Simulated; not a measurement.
# Zn2Cr4S8, a composed functional: a self-consistent calculation at fixed positions

Program: an electronic-structure code (development build), plane waves with its own PAW datasets. The cell is a known structure type with other elements put in, at an estimated volume. It was generated, and needn't be a real material.

## Input

Lengths are in Å, energies in eV and positions fractional. Keys for the starting density, mixing and convergence are left out.

```yaml
crystal:
  lattice:
    - [0.0, 4.931803, 4.931803]
    - [4.931803, 0.0, 4.931803]
    - [4.931803, 4.931803, 0.0]
  atoms:
    - { symbol: Zn, position: [0.0, 0.0, 0.0] }
    - { symbol: Zn, position: [0.25, 0.25, 0.25] }
    - { symbol: Cr, position: [0.625, 0.625, 0.625] }
    - { symbol: Cr, position: [0.125, 0.625, 0.625] }
    - { symbol: Cr, position: [0.625, 0.625, 0.125] }
    - { symbol: Cr, position: [0.625, 0.125, 0.625] }
    - { symbol: S, position: [0.3849, 0.3849, 0.3849] }
    - { symbol: S, position: [0.4047, 0.8651, 0.8651] }
    - { symbol: S, position: [0.3849, 0.3849, 0.8453] }
    - { symbol: S, position: [0.8651, 0.4047, 0.8651] }
    - { symbol: S, position: [0.8453, 0.3849, 0.3849] }
    - { symbol: S, position: [0.8651, 0.8651, 0.8651] }
    - { symbol: S, position: [0.3849, 0.8453, 0.3849] }
    - { symbol: S, position: [0.8651, 0.8651, 0.4047] }
kpoints:
  mp_grid: { grid: [3, 3, 3], shift: [0.0, 0.0, 0.0] }
magnetization:
  spin_polarized: false
scf:
  occupations: { method: fermi_dirac }
  lower_state_search: "off"
hamiltonian:
  pseudopotentials: { kind: paw }
  xc: { exchange: pbe, correlation: pbe }
basis:
  ecutwfc: 420
```

## Result

- Free energy: -27372.0370 eV per cell, -1955.1455 eV per atom (its zero depends on the PAW datasets)
- Energy extrapolated to zero smearing: -27371.6410 eV per cell
- Valence electrons: 128
- k-points at the start of the run: 4
- Spin: not polarised

Electrons near each atom are the smooth valence density's integral over a sphere (radii in Å: Zn 1.40, Cr 1.40, S 1.32). The spheres may overlap, only waves up to 11 Å⁻¹ are summed, and the values aren't ionic charges.

| Atom | Electrons |
|---|---|
| Zn 1 | 11.55 |
| Zn 2 | 11.55 |
| Cr 3 | 13.56 |
| Cr 4 | 13.56 |
| Cr 5 | 13.56 |
| Cr 6 | 13.56 |
| S 7 | 5.48 |
| S 8 | 5.48 |
| S 9 | 5.48 |
| S 10 | 5.48 |
| S 11 | 5.48 |
| S 12 | 5.48 |
| S 13 | 5.48 |
| S 14 | 5.48 |

Long-wave Fourier components of the smooth valence density, as its integral over the cell times exp(-iG·r), in electrons:

| h k l | d, Å | Re | Im |
|---|---|---|---|
| 0 0 1 | 5.695 | -9.25 | 9.25 |
| 0 1 0 | 5.695 | -9.25 | 9.25 |
| 1 0 0 | 5.695 | -9.25 | 9.25 |
| 1 1 1 | 5.695 | -9.25 | -9.25 |
| 0 1 -1 | 3.487 | 18.4 | 0.00 |
| 1 0 -1 | 3.487 | 18.4 | 0.00 |
| 1 1 2 | 3.487 | 18.4 | 0.00 |
| 1 2 1 | 3.487 | 18.4 | 0.00 |
| 1 -1 0 | 3.487 | 18.4 | 0.00 |
| 2 1 1 | 3.487 | 18.4 | 0.00 |
| 0 1 2 | 2.974 | 21.1 | 21.1 |
| 0 2 1 | 2.974 | 21.1 | 21.1 |
| 1 0 2 | 2.974 | 21.1 | 21.1 |
| 1 1 -1 | 2.974 | 21.1 | -21.1 |

This state isn't known to be the ground state.
